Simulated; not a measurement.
# PtRb2Cl6, r2SCAN: a self-consistent calculation at fixed positions

Program: an electronic-structure code (development build), plane waves with its own PAW datasets. The cell is a slab in vacuum. It was generated, and needn't be a real material.

## Input

Lengths are in Å, energies in eV and positions fractional. Keys for the starting density, mixing and convergence are left out.

```yaml
crystal:
  lattice:
    - [7.067049, 0.0, 0.0]
    - [0.012991, 10.021876, 0.0]
    - [0.0, 0.0, 19.06697301]
  atoms:
    - { symbol: Pt, position: [0.111979, 0.134994, 0.45736069] }
    - { symbol: Rb, position: [0.667797, 0.359804, 0.45722833] }
    - { symbol: Rb, position: [0.628433, 0.871695, 0.45512084] }
    - { symbol: Cl, position: [0.872944, 0.594781, 0.54584399] }
    - { symbol: Cl, position: [0.131982, 0.329112, 0.44831916] }
    - { symbol: Cl, position: [0.868966, 0.093027, 0.53868269] }
    - { symbol: Cl, position: [0.118933, 0.875535, 0.44579703] }
    - { symbol: Cl, position: [0.347152, 0.093039, 0.53180844] }
    - { symbol: Cl, position: [0.369423, 0.62491, 0.55420297] }
kpoints:
  mp_grid: { grid: [3, 2, 1], shift: [0.0, 0.5, 0.0] }
magnetization:
  spin_polarized: false
scf:
  occupations: { method: gaussian, width: 0.052 }
  lower_state_search: "off"
hamiltonian:
  pseudopotentials: { kind: paw }
  xc: r2scan
efield:
  axis: 3
  dipole_correction: true
  amplitude: 0.125
basis:
  ecutwfc: 500
```

## Result

- Free energy: -25599.3105 eV per cell, -2844.3678 eV per atom (its zero depends on the PAW datasets)
- Energy extrapolated to zero smearing: -25599.2999 eV per cell
- Valence electrons: 78
- k-points at the start of the run: 3
- Spin: not polarised

Electrons near each atom are the smooth valence density's integral over a sphere (radii in Å: Pt 1.40, Rb 1.40, Cl 1.28). The spheres may overlap, only waves up to 11 Å⁻¹ are summed, and the values aren't ionic charges.

| Atom | Electrons |
|---|---|
| Pt 1 | 17.36 |
| Rb 2 | 7.44 |
| Rb 3 | 7.44 |
| Cl 4 | 6.02 |
| Cl 5 | 6.66 |
| Cl 6 | 6.17 |
| Cl 7 | 6.13 |
| Cl 8 | 6.24 |
| Cl 9 | 5.98 |

Long-wave Fourier components of the smooth valence density, as its integral over the cell times exp(-iG·r), in electrons:

| h k l | d, Å | Re | Im |
|---|---|---|---|
| 0 0 1 | 19.067 | -73.5 | -6.37 |
| 0 1 0 | 10.022 | 14.0 | -12.9 |
| 0 0 2 | 9.534 | 61.3 | 11.6 |
| 0 1 1 | 8.871 | -18.1 | 7.94 |
| 0 1 -1 | 8.871 | -8.83 | 17.0 |
| 1 0 0 | 7.067 | 13.3 | -8.30 |
| 0 1 2 | 6.907 | 20.5 | -3.21 |
| 0 1 -2 | 6.907 | 3.54 | -19.5 |
| 1 0 1 | 6.627 | -14.9 | 4.02 |
| 1 0 -1 | 6.627 | -10.1 | 11.3 |
| 0 0 3 | 6.356 | -44.0 | -14.9 |
| 1 1 0 | 5.779 | 0.88 | -19.5 |
| 1 -1 0 | 5.772 | 14.7 | 2.18 |
| 1 0 2 | 5.677 | 14.6 | 0.57 |

This state isn't known to be the ground state.
